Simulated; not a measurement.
# Si2PdY3, PBE: a self-consistent calculation at fixed positions

Program: an electronic-structure code (development build), plane waves with its own PAW datasets. The cell is a known structure type with other elements put in, at an estimated volume. It was generated, and needn't be a real material.

## Input

Lengths are in Å, energies in eV and positions fractional. Keys for the starting density, mixing and convergence are left out.

```yaml
crystal:
  lattice:
    - [5.949392, 0.0, 0.0]
    - [-2.974696, 5.15233, 0.0]
    - [0.0, 0.0, 3.840102]
  atoms:
    - { symbol: Si, position: [0.3333, 0.6667, 0.0] }
    - { symbol: Si, position: [0.6666, 0.3333, 0.0] }
    - { symbol: Pd, position: [0.0, 0.0, 0.0] }
    - { symbol: "Y", position: [0.5, 0.0, 0.5] }
    - { symbol: "Y", position: [0.5, 0.5, 0.5] }
    - { symbol: "Y", position: [0.0, 0.5, 0.5] }
kpoints:
  mp_grid: { grid: [4, 4, 5], shift: [0.0, 0.0, 0.0] }
magnetization:
  spin_polarized: false
scf:
  occupations: { method: gaussian, width: 0.1116 }
  lower_state_search: "off"
hamiltonian:
  pseudopotentials: { kind: paw }
  xc: pbe
basis:
  ecutwfc: 420
```

## Result

- Free energy: -19786.7477 eV per cell, -3297.7913 eV per atom (its zero depends on the PAW datasets)
- Energy extrapolated to zero smearing: -19786.7301 eV per cell
- Valence electrons: 59
- k-points at the start of the run: 21
- Spin: not polarised

Electrons near each atom are the smooth valence density's integral over a sphere (radii in Å: Si 1.40, Pd 1.40, Y 1.40). The spheres may overlap, only waves up to 11 Å⁻¹ are summed, and the values aren't ionic charges.

| Atom | Electrons |
|---|---|
| Si 1 | 3.87 |
| Si 2 | 3.87 |
| Pd 3 | 16.97 |
| Y 4 | 9.43 |
| Y 5 | 9.43 |
| Y 6 | 9.43 |

Long-wave Fourier components of the smooth valence density, as its integral over the cell times exp(-iG·r), in electrons:

| h k l | d, Å | Re | Im |
|---|---|---|---|
| 0 1 0 | 5.152 | 4.41 | 0.00 |
| 1 0 0 | 5.152 | 4.41 | 0.00 |
| 1 -1 0 | 5.152 | 4.41 | 0.00 |
| 0 0 1 | 3.840 | -2.66 | 0.00 |
| 0 1 1 | 3.079 | 16.2 | 0.00 |
| 0 1 -1 | 3.079 | 16.2 | 0.00 |
| 1 0 1 | 3.079 | 16.2 | 0.00 |
| 1 0 -1 | 3.079 | 16.2 | 0.00 |
| 1 -1 1 | 3.079 | 16.2 | 0.00 |
| 1 -1 -1 | 3.079 | 16.2 | 0.00 |
| 1 1 0 | 2.975 | 8.93 | 0.00 |
| 1 -2 0 | 2.975 | 8.93 | 0.00 |
| 2 -1 0 | 2.975 | 8.93 | 0.00 |
| 0 2 0 | 2.576 | 22.6 | 0.00 |

This state isn't known to be the ground state.
